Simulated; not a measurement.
# H8Hf2Ga2, a composed functional: a self-consistent calculation at fixed positions

Program: an electronic-structure code (development build), plane waves with its own PAW datasets. The cell is a known structure type with other elements put in, at an estimated volume. It was generated, and needn't be a real material.

## Input

Lengths are in Å, energies in eV and positions fractional. Keys for the starting density, mixing and convergence are left out.

```yaml
crystal:
  lattice:
    - [3.528151, 3.243611, 0.0]
    - [3.528151, -3.243611, 0.0]
    - [0.0, 0.0, -7.078101]
  atoms:
    - { symbol: H, position: [0.1744, 0.1998, 0.75] }
    - { symbol: H, position: [0.8256, 0.8002, 0.25] }
    - { symbol: H, position: [0.1998, 0.1744, 0.25] }
    - { symbol: H, position: [0.8002, 0.8256, 0.75] }
    - { symbol: H, position: [0.6911, 0.3089, 0.572] }
    - { symbol: H, position: [0.3089, 0.6911, 0.072] }
    - { symbol: H, position: [0.3089, 0.6911, 0.428] }
    - { symbol: H, position: [0.6911, 0.3089, 0.928] }
    - { symbol: Hf, position: [0.3534, 0.6466, 0.75] }
    - { symbol: Hf, position: [0.6466, 0.3534, 0.25] }
    - { symbol: Ga, position: [0.839, 0.161, 0.75] }
    - { symbol: Ga, position: [0.161, 0.839, 0.25] }
kpoints:
  mp_grid: { grid: [4, 4, 3], shift: [0.5, 0.5, 0.5] }
magnetization:
  spin_polarized: false
scf:
  occupations: { method: fermi_dirac }
  lower_state_search: "off"
hamiltonian:
  pseudopotentials: { kind: paw }
  xc: { exchange: { rpbe: 0.75, pbe: 0.25 }, correlation: pbe }
basis:
  ecutwfc: 420
```

## Result

- Free energy: -39156.3666 eV per cell, -3263.0305 eV per atom (its zero depends on the PAW datasets)
- Energy extrapolated to zero smearing: -39156.2386 eV per cell
- Valence electrons: 86
- k-points at the start of the run: 12
- Spin: not polarised

Electrons near each atom are the smooth valence density's integral over a sphere (radii in Å: H 0.66, Hf 1.40, Ga 1.40). The spheres may overlap, only waves up to 11 Å⁻¹ are summed, and the values aren't ionic charges.

| Atom | Electrons |
|---|---|
| H 1 | 0.65 |
| H 2 | 0.65 |
| H 3 | 0.65 |
| H 4 | 0.65 |
| H 5 | 0.68 |
| H 6 | 0.68 |
| H 7 | 0.68 |
| H 8 | 0.68 |
| Hf 9 | 23.62 |
| Hf 10 | 23.62 |
| Ga 11 | 12.47 |
| Ga 12 | 12.47 |

Long-wave Fourier components of the smooth valence density, as its integral over the cell times exp(-iG·r), in electrons:

| h k l | d, Å | Re | Im |
|---|---|---|---|
| 0 1 0 | 4.776 | -14.4 | 0.00 |
| 1 0 0 | 4.776 | -14.4 | 0.00 |
| 1 0 1 | 3.959 | 13.0 | 0.00 |
| 1 0 -1 | 3.959 | -13.0 | 0.00 |
| 0 1 1 | 3.959 | -13.0 | 0.00 |
| 0 1 -1 | 3.959 | 13.0 | 0.00 |
| 0 0 2 | 3.539 | -58.7 | 0.00 |
| 1 1 0 | 3.528 | 58.4 | 0.00 |
| 1 -1 0 | 3.244 | -17.1 | 0.00 |
| 1 -1 1 | 2.949 | -48.7 | 0.00 |
| 1 -1 -1 | 2.949 | 48.7 | 0.00 |
| 0 1 2 | 2.843 | 9.25 | 0.00 |
| 0 1 -2 | 2.843 | 9.25 | 0.00 |
| 1 0 2 | 2.843 | 9.25 | 0.00 |

This state isn't known to be the ground state.
